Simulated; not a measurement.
# Pd3Tl3Y3, PBE: a self-consistent calculation at fixed positions

Program: an electronic-structure code (development build), plane waves with its own PAW datasets. The cell is strained, with displaced atoms. It was generated, and needn't be a real material.

## Input

Lengths are in Å, energies in eV and positions fractional. Keys for the starting density, mixing and convergence are left out.

```yaml
crystal:
  lattice:
    - [3.849875, 6.721477, -0.048953]
    - [-3.861272, 6.728058, -0.053408]
    - [0.002157, -0.028611, 3.758565]
  atoms:
    - { symbol: Pd, position: [0.9966, 0.991261, 0.494263] }
    - { symbol: Tl, position: [0.256129, 0.742249, 0.039805] }
    - { symbol: Tl, position: [0.7566, 0.012604, 0.004346] }
    - { symbol: Tl, position: [0.991143, 0.255596, 0.999514] }
    - { symbol: Pd, position: [0.30267, 0.353194, 0.025816] }
    - { symbol: Pd, position: [0.661703, 0.678088, 0.992681] }
    - { symbol: "Y", position: [0.564551, 0.451803, 0.50947] }
    - { symbol: "Y", position: [0.413271, 3.0e-05, 0.490479] }
    - { symbol: "Y", position: [0.986438, 0.588305, 0.508928] }
kpoints:
  mp_grid: { grid: [3, 3, 5], shift: [0.0, 0.0, 0.5] }
magnetization:
  spin_polarized: false
scf:
  occupations: { method: fermi_dirac }
  lower_state_search: "off"
hamiltonian:
  pseudopotentials: { kind: paw }
  xc: pbe
basis:
  ecutwfc: 420
```

## Result

- Free energy: -66802.2209 eV per cell, -7422.4690 eV per atom (its zero depends on the PAW datasets)
- Energy extrapolated to zero smearing: -66802.1415 eV per cell
- Valence electrons: 126
- k-points at the start of the run: 23
- Spin: not polarised

Electrons near each atom are the smooth valence density's integral over a sphere (radii in Å: Pd 1.40, Tl 1.40, Y 1.40). The spheres may overlap, only waves up to 11 Å⁻¹ are summed, and the values aren't ionic charges.

| Atom | Electrons |
|---|---|
| Pd 1 | 17.54 |
| Tl 2 | 11.55 |
| Tl 3 | 11.49 |
| Tl 4 | 11.46 |
| Pd 5 | 17.33 |
| Pd 6 | 17.40 |
| Y 7 | 8.89 |
| Y 8 | 8.84 |
| Y 9 | 8.90 |

Long-wave Fourier components of the smooth valence density, as its integral over the cell times exp(-iG·r), in electrons:

| h k l | d, Å | Re | Im |
|---|---|---|---|
| 1 1 0 | 6.724 | 4.39 | -0.50 |
| 0 1 0 | 6.694 | 2.20 | 3.78 |
| 1 0 0 | 6.685 | 6.58 | -0.95 |
| 1 2 0 | 3.878 | 24.8 | 6.33 |
| 2 1 0 | 3.873 | 23.6 | 0.50 |
| 1 -1 0 | 3.856 | 24.7 | 11.6 |
| 0 0 1 | 3.758 | 19.0 | -4.02 |
| 2 2 0 | 3.362 | 6.76 | 2.58 |
| 0 2 0 | 3.347 | 6.88 | 0.26 |
| 2 0 0 | 3.342 | 1.83 | 1.01 |
| 1 1 -1 | 3.302 | -15.5 | 0.92 |
| 0 1 -1 | 3.289 | -13.5 | -0.93 |
| 1 0 -1 | 3.285 | -6.61 | -0.73 |
| 1 0 1 | 3.267 | -15.4 | -0.16 |

This state isn't known to be the ground state.
